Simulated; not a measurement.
# In2Co3S2, r2SCAN +U: a self-consistent calculation at fixed positions

Program: an electronic-structure code (development build), plane waves with its own PAW datasets. The cell is strained, with displaced atoms. It was generated, and needn't be a real material.

## Input

Lengths are in Å, energies in eV and positions fractional. Keys for the starting density, mixing and convergence are left out.

```yaml
crystal:
  lattice:
    - [-0.108027, -2.958948, 4.41309]
    - [2.685243, -1.640188, -4.5237]
    - [2.852317, 1.660107, 4.401579]
  atoms:
    - { symbol: In, position: [0.999699, 0.001192, 0.996361] }
    - { symbol: Co, position: [0.001655, 0.500346, 0.500234], spin: 3.0 }
    - { symbol: Co, position: [0.489687, 0.991589, 0.495817], spin: 3.0 }
    - { symbol: Co, position: [0.999796, 0.989709, 0.501694], spin: 3.0 }
    - { symbol: S, position: [0.728651, 0.274781, 0.836735] }
    - { symbol: S, position: [0.292541, 0.72078, 0.147441] }
    - { symbol: In, position: [0.492898, 0.491218, 0.501324] }
kpoints:
  mp_grid: { grid: [4, 4, 4], shift: [0.0, 0.5, 0.5] }
magnetization:
  spin_polarized: true
scf:
  occupations: { method: fermi_dirac }
hamiltonian:
  pseudopotentials: { kind: paw }
  xc: r2scan
  hubbard:
    projectors: all-electron-ortho-atomic
    sites: [{ species: Co, l: d, u: 7.3, j: 0.9 }]
basis:
  ecutwfc: 500
```

## Result

- Free energy: -28425.2182 eV per cell, -4060.7455 eV per atom (its zero depends on the PAW datasets)
- Energy extrapolated to zero smearing: -28425.1855 eV per cell
- Valence electrons: 89
- k-points at the start of the run: 32
- Spin: collinear
- Total spin moment of the cell: about 5.1 μB

Electrons near each atom are the smooth valence density's integral over a sphere (radii in Å: In 1.40, Co 1.39, S 1.32). The spheres may overlap, only waves up to 11 Å⁻¹ are summed, and the values aren't ionic charges. The spin moments are the program's own, from other spheres that don't overlap.

| Atom | Electrons | Spin moment, μB |
|---|---|---|
| In 1 | 11.49 | -0.07 |
| Co 2 | 16.92 | 1.72 |
| Co 3 | 17.06 | 1.68 |
| Co 4 | 16.93 | 1.72 |
| S 5 | 5.59 | -0.07 |
| S 6 | 5.62 | -0.07 |
| In 7 | 11.58 | -0.01 |

Long-wave Fourier components of the smooth valence density, as its integral over the cell times exp(-iG·r), in electrons:

| h k l | d, Å | Re | Im |
|---|---|---|---|
| 0 0 1 | 4.554 | -39.5 | 0.34 |
| 1 -1 1 | 4.444 | 12.8 | 2.06 |
| 0 1 0 | 4.439 | 13.2 | 1.12 |
| 1 0 0 | 4.304 | 13.0 | -1.38 |
| 1 -1 0 | 3.912 | -2.67 | -0.42 |
| 0 1 -1 | 3.857 | -2.48 | -0.91 |
| 1 0 1 | 3.753 | -2.64 | 2.23 |
| 0 1 1 | 2.766 | 5.13 | -1.00 |
| 1 -2 1 | 2.755 | 6.48 | 1.15 |
| 1 -1 2 | 2.749 | 4.80 | -1.42 |
| 1 0 -1 | 2.738 | 4.83 | 0.28 |
| 2 -1 1 | 2.653 | 5.85 | -0.61 |
| 1 1 0 | 2.634 | 5.69 | -0.07 |
| 1 -1 -1 | 2.380 | 8.23 | 0.61 |

This state isn't known to be the ground state.
